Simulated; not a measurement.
# Y4Lu2Ge4C2, BLYP: a self-consistent calculation at fixed positions

Program: an electronic-structure code (development build), plane waves with its own PAW datasets. The cell is a known structure type with other elements put in, at an estimated volume, with no exact symmetry. It was generated, and needn't be a real material.

## Input

Lengths are in Å, energies in eV and positions fractional. Keys for the starting density, mixing and convergence are left out.

```yaml
crystal:
  lattice:
    - [7.30388056, 0.00398836, -0.14491567]
    - [0.00398836, 7.38253522, -0.09338345]
    - [-0.08746349, -0.05636171, 4.42420719]
  atoms:
    - { symbol: "Y", position: [0.161704, 0.664545, 0.493457] }
    - { symbol: "Y", position: [0.310526, 0.180197, 0.497397] }
    - { symbol: "Y", position: [0.822713, 0.319409, 0.524948] }
    - { symbol: "Y", position: [0.646529, 0.833072, 0.474714] }
    - { symbol: Lu, position: [0.013577, 0.000359, 0.032931] }
    - { symbol: Lu, position: [0.520491, 0.501083, 0.019497] }
    - { symbol: Ge, position: [0.624371, 0.108364, 0.001766] }
    - { symbol: Ge, position: [0.874825, 0.598331, 0.981882] }
    - { symbol: Ge, position: [0.358425, 0.856402, 0.997975] }
    - { symbol: Ge, position: [0.139891, 0.374073, 0.989857] }
    - { symbol: C, position: [0.016664, 0.011101, 0.508062] }
    - { symbol: C, position: [0.507805, 0.514766, 0.486854] }
kpoints:
  mp_grid: { grid: [3, 3, 4], shift: [0.0, 0.0, 0.0] }
magnetization:
  spin_polarized: false
scf:
  occupations: { method: fermi_dirac }
  lower_state_search: "off"
hamiltonian:
  pseudopotentials: { kind: paw }
  xc: blyp
basis:
  ecutwfc: 420
```

## Result

- Free energy: -62686.8906 eV per cell, -5223.9075 eV per atom (its zero depends on the PAW datasets)
- Energy extrapolated to zero smearing: -62686.8006 eV per cell
- Valence electrons: 158
- k-points at the start of the run: 19
- Spin: not polarised

Electrons near each atom are the smooth valence density's integral over a sphere (radii in Å: Y 1.40, Lu 1.40, Ge 1.40, C 1.06). The spheres may overlap, only waves up to 11 Å⁻¹ are summed, and the values aren't ionic charges.

| Atom | Electrons |
|---|---|
| Y 1 | 8.90 |
| Y 2 | 8.93 |
| Y 3 | 8.90 |
| Y 4 | 8.90 |
| Lu 5 | 23.25 |
| Lu 6 | 23.30 |
| Ge 7 | 13.09 |
| Ge 8 | 13.17 |
| Ge 9 | 13.16 |
| Ge 10 | 13.18 |
| C 11 | 3.72 |
| C 12 | 3.72 |

Long-wave Fourier components of the smooth valence density, as its integral over the cell times exp(-iG·r), in electrons:

| h k l | d, Å | Re | Im |
|---|---|---|---|
| 0 1 0 | 7.381 | -1.68 | -0.31 |
| 1 0 0 | 7.300 | 0.06 | -1.78 |
| 1 1 0 | 5.191 | 19.7 | -7.32 |
| 1 -1 0 | 5.189 | 17.2 | -1.31 |
| 0 0 1 | 4.420 | 50.6 | -5.23 |
| 1 0 -1 | 3.849 | 0.43 | -0.92 |
| 0 1 -1 | 3.836 | -3.16 | 4.48 |
| 0 1 1 | 3.751 | 0.14 | -2.77 |
| 1 0 1 | 3.717 | -0.74 | 1.32 |
| 0 2 0 | 3.690 | 32.8 | -0.89 |
| 2 0 0 | 3.650 | 25.8 | -11.5 |
| 1 1 -1 | 3.445 | 16.0 | 2.99 |
| 1 -1 -1 | 3.382 | 13.8 | 3.87 |
| 1 -1 1 | 3.348 | 15.2 | -10.9 |

This state isn't known to be the ground state.
